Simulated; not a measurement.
# SO4Zn, a composed functional: a self-consistent calculation at fixed positions

Program: an electronic-structure code (development build), plane waves with its own PAW datasets. The cell is a slab in vacuum. It was generated, and needn't be a real material.

## Input

Lengths are in Å, energies in eV and positions fractional. Keys for the starting density, mixing and convergence are left out.

```yaml
crystal:
  lattice:
    - [5.114704, 0.0, 0.0]
    - [2.53582, 4.424024, 0.0]
    - [0.0, 0.0, 14.207272]
  atoms:
    - { symbol: S, position: [0.246354, 0.29294, 0.243414] }
    - { symbol: O, position: [0.122346, 0.100028, 0.21344] }
    - { symbol: O, position: [0.090884, 0.605981, 0.211559] }
    - { symbol: O, position: [0.946376, 0.929373, 0.058095] }
    - { symbol: O, position: [0.598798, 0.118568, 0.205921] }
    - { symbol: Zn, position: [0.924593, 0.917349, 0.172564] }
kpoints:
  mp_grid: { grid: [4, 4, 1], shift: [0.0, 0.0, 0.0] }
magnetization:
  spin_polarized: false
scf:
  occupations: { method: fermi_dirac }
  lower_state_search: "off"
hamiltonian:
  pseudopotentials: { kind: paw }
  xc:
    exchange: { pbe: { weight: 1.0, kappa: 0.875, mu: 0.1562 } }
    correlation: pbesol
basis:
  ecutwfc: 420
```

## Result

- Free energy: -6431.9057 eV per cell, -1071.9843 eV per atom (its zero depends on the PAW datasets)
- Energy extrapolated to zero smearing: -6431.8137 eV per cell
- Valence electrons: 42
- k-points at the start of the run: 10
- Spin: not polarised

Electrons near each atom are the smooth valence density's integral over a sphere (radii in Å: S 1.32, O 0.95, Zn 1.40). The spheres may overlap, only waves up to 11 Å⁻¹ are summed, and the values aren't ionic charges.

| Atom | Electrons |
|---|---|
| S 1 | 8.23 |
| O 2 | 5.99 |
| O 3 | 6.26 |
| O 4 | 5.49 |
| O 5 | 5.99 |
| Zn 6 | 15.82 |

Long-wave Fourier components of the smooth valence density, as its integral over the cell times exp(-iG·r), in electrons:

| h k l | d, Å | Re | Im |
|---|---|---|---|
| 0 0 1 | 14.207 | 15.8 | -35.3 |
| 0 0 2 | 7.104 | -21.7 | -21.4 |
| 0 0 3 | 4.736 | -18.6 | 12.0 |
| 1 0 0 | 4.437 | 17.6 | -0.96 |
| 0 1 0 | 4.424 | 16.3 | 0.03 |
| 1 1 0 | 4.419 | 3.58 | 17.7 |
| 1 0 1 | 4.236 | 6.91 | -10.2 |
| 1 0 -1 | 4.236 | 11.7 | 16.0 |
| 0 1 1 | 4.224 | 7.55 | -8.62 |
| 0 1 -1 | 4.224 | 11.0 | 15.3 |
| 1 1 1 | 4.219 | 19.3 | 7.89 |
| 1 1 -1 | 4.219 | -8.66 | 9.28 |
| 1 0 2 | 3.764 | -1.46 | -6.23 |
| 1 0 -2 | 3.764 | -7.75 | 16.3 |

This state isn't known to be the ground state.
